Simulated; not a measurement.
# Pb2O7N2Br2, a composed functional: a self-consistent calculation at fixed positions

Program: an electronic-structure code (development build), plane waves with its own PAW datasets. The cell is a known structure type with other elements put in, at an estimated volume, with no exact symmetry. It was generated, and needn't be a real material.

## Input

Lengths are in Å, energies in eV and positions fractional. Keys for the starting density, mixing and convergence are left out.

```yaml
crystal:
  lattice:
    - [-5.60335563, -0.01990097, 0.00644585]
    - [-0.0061196, -0.02354571, 5.31209255]
    - [0.02591749, 8.09516087, 2.61992961]
  atoms:
    - { symbol: Pb, position: [0.002068, 0.121757, 0.755667] }
    - { symbol: Pb, position: [0.997295, 0.876361, 0.240972] }
    - { symbol: O, position: [0.500723, 0.292097, 0.763064] }
    - { symbol: O, position: [0.501577, 0.056837, 0.236495] }
    - { symbol: O, position: [0.284355, 0.672394, 0.623018] }
    - { symbol: O, position: [0.709463, 0.303348, 0.373786] }
    - { symbol: O, position: [0.715968, 0.677348, 0.624769] }
    - { symbol: O, position: [0.285949, 0.302873, 0.377409] }
    - { symbol: "N", position: [0.503149, 0.547286, 0.680379] }
    - { symbol: "N", position: [0.502595, 0.231093, 0.321322] }
    - { symbol: Br, position: [0.750959, 0.76179, 0.999195] }
    - { symbol: Br, position: [0.25056, 0.762896, 0.996761] }
    - { symbol: O, position: [0.001802, 0.279287, 0.003347] }
kpoints:
  mp_grid: { grid: [3, 4, 3], shift: [0.0, 0.0, 0.0] }
magnetization:
  spin_polarized: false
scf:
  occupations: { method: fermi_dirac }
  lower_state_search: "off"
hamiltonian:
  pseudopotentials: { kind: paw }
  xc: { exchange: b88, correlation: vwn5 }
basis:
  ecutwfc: 420
```

## Result

- Free energy: -34570.2639 eV per cell, -2659.2511 eV per atom (its zero depends on the PAW datasets)
- Energy extrapolated to zero smearing: -34570.1621 eV per cell
- Valence electrons: 94
- k-points at the start of the run: 19
- Spin: not polarised

Electrons near each atom are the smooth valence density's integral over a sphere (radii in Å: Pb 1.40, O 0.95, N 1.02, Br 1.40). The spheres may overlap, only waves up to 11 Å⁻¹ are summed, and the values aren't ionic charges.

| Atom | Electrons |
|---|---|
| Pb 1 | 11.81 |
| Pb 2 | 11.83 |
| O 3 | 5.79 |
| O 4 | 5.77 |
| O 5 | 5.65 |
| O 6 | 5.76 |
| O 7 | 5.67 |
| O 8 | 5.66 |
| N 9 | 5.66 |
| N 10 | 5.77 |
| Br 11 | 6.10 |
| Br 12 | 6.10 |
| O 13 | 5.38 |

Long-wave Fourier components of the smooth valence density, as its integral over the cell times exp(-iG·r), in electrons:

| h k l | d, Å | Re | Im |
|---|---|---|---|
| 0 0 1 | 8.107 | -0.15 | 0.03 |
| 1 0 0 | 5.603 | 3.55 | 0.14 |
| 0 1 0 | 5.061 | 6.91 | -5.80 |
| 0 1 1 | 5.035 | 7.51 | -5.42 |
| 1 0 -1 | 4.625 | 11.8 | -0.01 |
| 1 0 1 | 4.594 | 12.6 | 0.13 |
| 0 0 2 | 4.053 | -19.5 | -0.38 |
| 0 1 -1 | 3.805 | 8.82 | 14.1 |
| 0 1 2 | 3.772 | 8.22 | 13.7 |
| 1 1 0 | 3.764 | 13.0 | 4.59 |
| 1 -1 0 | 3.748 | 13.5 | -4.33 |
| 1 -1 -1 | 3.745 | 12.9 | -4.21 |
| 1 1 1 | 3.745 | 13.4 | 3.79 |
| 1 0 -2 | 3.295 | 1.40 | 0.25 |

This state isn't known to be the ground state.
